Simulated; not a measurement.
# F6KRb2Bi, PBE: a self-consistent calculation at fixed positions

Program: an electronic-structure code (development build), plane waves with its own PAW datasets. The cell is strained, with displaced atoms. It was generated, and needn't be a real material.

## Input

Lengths are in Å, energies in eV and positions fractional. Keys for the starting density, mixing and convergence are left out.

```yaml
crystal:
  lattice:
    - [0.080959, 4.698844, 4.68508]
    - [4.845775, -0.021066, 4.787105]
    - [4.712774, 4.667868, 0.111936]
  atoms:
    - { symbol: F, position: [0.748566, 0.241257, 0.214839] }
    - { symbol: F, position: [0.222507, 0.771694, 0.221446] }
    - { symbol: F, position: [0.249811, 0.73629, 0.755098] }
    - { symbol: F, position: [0.7807, 0.20642, 0.765019] }
    - { symbol: F, position: [0.28958, 0.213627, 0.736222] }
    - { symbol: F, position: [0.78149, 0.768529, 0.214749] }
    - { symbol: K, position: [0.542221, 0.47336, 0.471399] }
    - { symbol: Rb, position: [0.228327, 0.273616, 0.246565] }
    - { symbol: Rb, position: [0.75519, 0.733921, 0.730414] }
    - { symbol: Bi, position: [0.953362, 0.001349, 0.019263] }
kpoints:
  mp_grid: { grid: [4, 3, 4], shift: [0.0, 0.5, 0.0] }
magnetization:
  spin_polarized: false
scf:
  occupations: { method: fermi_dirac }
  lower_state_search: "off"
hamiltonian:
  pseudopotentials: { kind: paw }
  xc: pbe
basis:
  ecutwfc: 420
```

## Result

- Free energy: -25326.9625 eV per cell, -2532.6963 eV per atom (its zero depends on the PAW datasets)
- Energy extrapolated to zero smearing: -25326.9625 eV per cell
- Valence electrons: 84
- k-points at the start of the run: 26
- Spin: not polarised

Electrons near each atom are the smooth valence density's integral over a sphere (radii in Å: F 0.96, K 1.40, Rb 1.40, Bi 1.40). The spheres may overlap, only waves up to 11 Å⁻¹ are summed, and the values aren't ionic charges.

| Atom | Electrons |
|---|---|
| F 1 | 6.74 |
| F 2 | 6.69 |
| F 3 | 6.65 |
| F 4 | 6.75 |
| F 5 | 6.66 |
| F 6 | 6.80 |
| K 7 | 7.96 |
| Rb 8 | 7.43 |
| Rb 9 | 7.43 |
| Bi 10 | 13.11 |

Long-wave Fourier components of the smooth valence density, as its integral over the cell times exp(-iG·r), in electrons:

| h k l | d, Å | Re | Im |
|---|---|---|---|
| 0 1 0 | 5.529 | 7.69 | -0.95 |
| 1 1 1 | 5.497 | 9.64 | 1.69 |
| 1 0 0 | 5.372 | 7.29 | 4.95 |
| 0 0 1 | 5.325 | 8.08 | -2.11 |
| 0 1 1 | 4.735 | 17.8 | 2.37 |
| 1 0 1 | 4.694 | 18.7 | -0.33 |
| 1 1 0 | 4.676 | 18.1 | 5.86 |
| 1 2 1 | 3.405 | 12.3 | 2.10 |
| 1 -1 0 | 3.352 | 11.2 | -0.66 |
| 2 1 1 | 3.317 | 11.5 | 7.88 |
| 1 1 2 | 3.315 | 12.6 | 0.45 |
| 0 1 -1 | 3.309 | 12.7 | 0.48 |
| 1 0 -1 | 3.254 | 11.2 | 5.49 |
| 0 2 1 | 2.894 | 10.4 | -2.39 |

This state isn't known to be the ground state.
